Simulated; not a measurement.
# Ba2CuMoO6, PBE: a self-consistent calculation at fixed positions

Program: an electronic-structure code (development build), plane waves with its own PAW datasets. The cell is a known structure type with other elements put in, at an estimated volume. It was generated, and needn't be a real material.

## Input

Lengths are in Å, energies in eV and positions fractional. Keys for the starting density, mixing and convergence are left out.

```yaml
crystal:
  lattice:
    - [0.0, 5.549813, 0.0]
    - [5.549813, 0.0, 0.0]
    - [2.774907, 2.774907, -4.306985]
  atoms:
    - { symbol: Ba, position: [0.75, 0.25, 0.5] }
    - { symbol: Ba, position: [0.25, 0.75, 0.5] }
    - { symbol: Cu, position: [0.0, 0.0, 0.0] }
    - { symbol: Mo, position: [0.5, 0.5, 0.0] }
    - { symbol: O, position: [0.238, 0.272, 0.0] }
    - { symbol: O, position: [0.272, 0.762, 0.0] }
    - { symbol: O, position: [0.762, 0.728, 0.0] }
    - { symbol: O, position: [0.728, 0.238, 0.0] }
    - { symbol: O, position: [0.28, 0.28, 0.44] }
    - { symbol: O, position: [0.72, 0.72, 0.56] }
kpoints:
  mp_grid: { grid: [4, 4, 4], shift: [0.0, 0.0, 0.0] }
magnetization:
  spin_polarized: false
scf:
  occupations: { method: fermi_dirac }
  lower_state_search: "off"
hamiltonian:
  pseudopotentials: { kind: paw }
  xc: pbe
basis:
  ecutwfc: 420
```

## Result

- Free energy: -26891.2977 eV per cell, -2689.1298 eV per atom (its zero depends on the PAW datasets)
- Energy extrapolated to zero smearing: -26891.2450 eV per cell
- Valence electrons: 89
- k-points at the start of the run: 14
- Spin: not polarised

Electrons near each atom are the smooth valence density's integral over a sphere (radii in Å: Ba 1.40, Cu 1.40, Mo 1.40, O 0.95). The spheres may overlap, only waves up to 11 Å⁻¹ are summed, and the values aren't ionic charges.

| Atom | Electrons |
|---|---|
| Ba 1 | 7.40 |
| Ba 2 | 7.40 |
| Cu 3 | 18.73 |
| Mo 4 | 13.84 |
| O 5 | 5.70 |
| O 6 | 5.70 |
| O 7 | 5.70 |
| O 8 | 5.70 |
| O 9 | 5.72 |
| O 10 | 5.72 |

Long-wave Fourier components of the smooth valence density, as its integral over the cell times exp(-iG·r), in electrons:

| h k l | d, Å | Re | Im |
|---|---|---|---|
| 0 1 1 | 4.665 | 3.59 | 0.00 |
| 1 0 1 | 4.665 | 3.59 | 0.00 |
| 0 1 0 | 4.665 | 3.59 | 0.00 |
| 1 0 0 | 4.665 | 3.59 | 0.00 |
| 0 0 1 | 4.307 | 26.2 | 0.00 |
| 1 1 1 | 3.924 | 25.1 | 0.00 |
| 1 -1 0 | 3.924 | 25.1 | 0.00 |
| 1 1 2 | 2.901 | 19.5 | 0.00 |
| 1 -1 1 | 2.901 | 19.5 | 0.00 |
| 1 -1 -1 | 2.901 | 19.5 | 0.00 |
| 1 1 0 | 2.901 | 19.5 | 0.00 |
| 0 2 1 | 2.775 | 18.7 | 0.00 |
| 2 0 1 | 2.775 | 18.7 | 0.00 |
| 0 1 2 | 2.550 | 10.9 | 0.00 |

This state isn't known to be the ground state.
